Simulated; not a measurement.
# Sc2Si2Au2, r2SCAN: a self-consistent calculation at fixed positions

Program: an electronic-structure code (development build), plane waves with its own PAW datasets. The cell is a known structure type with other elements put in, at an estimated volume. It was generated, and needn't be a real material.

## Input

Lengths are in Å, energies in eV and positions fractional. Keys for the starting density, mixing and convergence are left out.

```yaml
crystal:
  lattice:
    - [2.154084, 3.730982, 0.0]
    - [-2.154084, 3.730982, 0.0]
    - [0.0, 0.0, 6.845749]
  atoms:
    - { symbol: Sc, position: [0.0, 0.0, 0.0012] }
    - { symbol: Sc, position: [0.0, 0.0, 0.5012] }
    - { symbol: Si, position: [0.3333, 0.3334, 0.298] }
    - { symbol: Si, position: [0.6666, 0.6667, 0.798] }
    - { symbol: Au, position: [0.3333, 0.3334, 0.7] }
    - { symbol: Au, position: [0.6666, 0.6667, 0.2] }
kpoints:
  mp_grid: { grid: [5, 5, 3], shift: [0.0, 0.0, 0.0] }
magnetization:
  spin_polarized: false
scf:
  occupations: { method: fermi_dirac, width: 0.1012 }
  lower_state_search: "off"
hamiltonian:
  pseudopotentials: { kind: paw }
  xc: r2scan
basis:
  ecutwfc: 500
```

## Result

- Free energy: -31891.1472 eV per cell, -5315.1912 eV per atom (its zero depends on the PAW datasets)
- Energy extrapolated to zero smearing: -31891.1289 eV per cell
- Valence electrons: 68
- k-points at the start of the run: 24
- Spin: not polarised

Electrons near each atom are the smooth valence density's integral over a sphere (radii in Å: Sc 1.40, Si 1.40, Au 1.40). The spheres may overlap, only waves up to 11 Å⁻¹ are summed, and the values aren't ionic charges.

| Atom | Electrons |
|---|---|
| Sc 1 | 9.49 |
| Sc 2 | 9.49 |
| Si 3 | 3.43 |
| Si 4 | 3.43 |
| Au 5 | 18.10 |
| Au 6 | 18.10 |

Long-wave Fourier components of the smooth valence density, as the integral over the cell of the density times exp(-iG·r), in electrons:

| h k l | d, Å | Re | Im |
|---|---|---|---|
| 0 1 0 | 3.731 | -0.77 | 0.01 |
| 1 0 0 | 3.731 | -0.77 | -0.01 |
| 1 1 0 | 3.731 | -0.76 | 0.00 |
| 0 0 2 | 3.423 | -9.53 | -13.8 |
| 0 1 1 | 3.276 | 18.5 | 7.47 |
| 0 1 -1 | 3.276 | -18.5 | 7.49 |
| 1 0 1 | 3.276 | 18.5 | 7.49 |
| 1 0 -1 | 3.276 | -18.5 | 7.47 |
| 1 1 1 | 3.276 | -18.6 | -7.48 |
| 1 1 -1 | 3.276 | 18.6 | -7.48 |
| 0 1 2 | 2.522 | 19.0 | 5.23 |
| 0 1 -2 | 2.522 | 19.0 | -5.24 |
| 1 0 2 | 2.522 | 19.0 | 5.24 |
| 1 0 -2 | 2.522 | 19.0 | -5.23 |

This state isn't known to be the ground state.
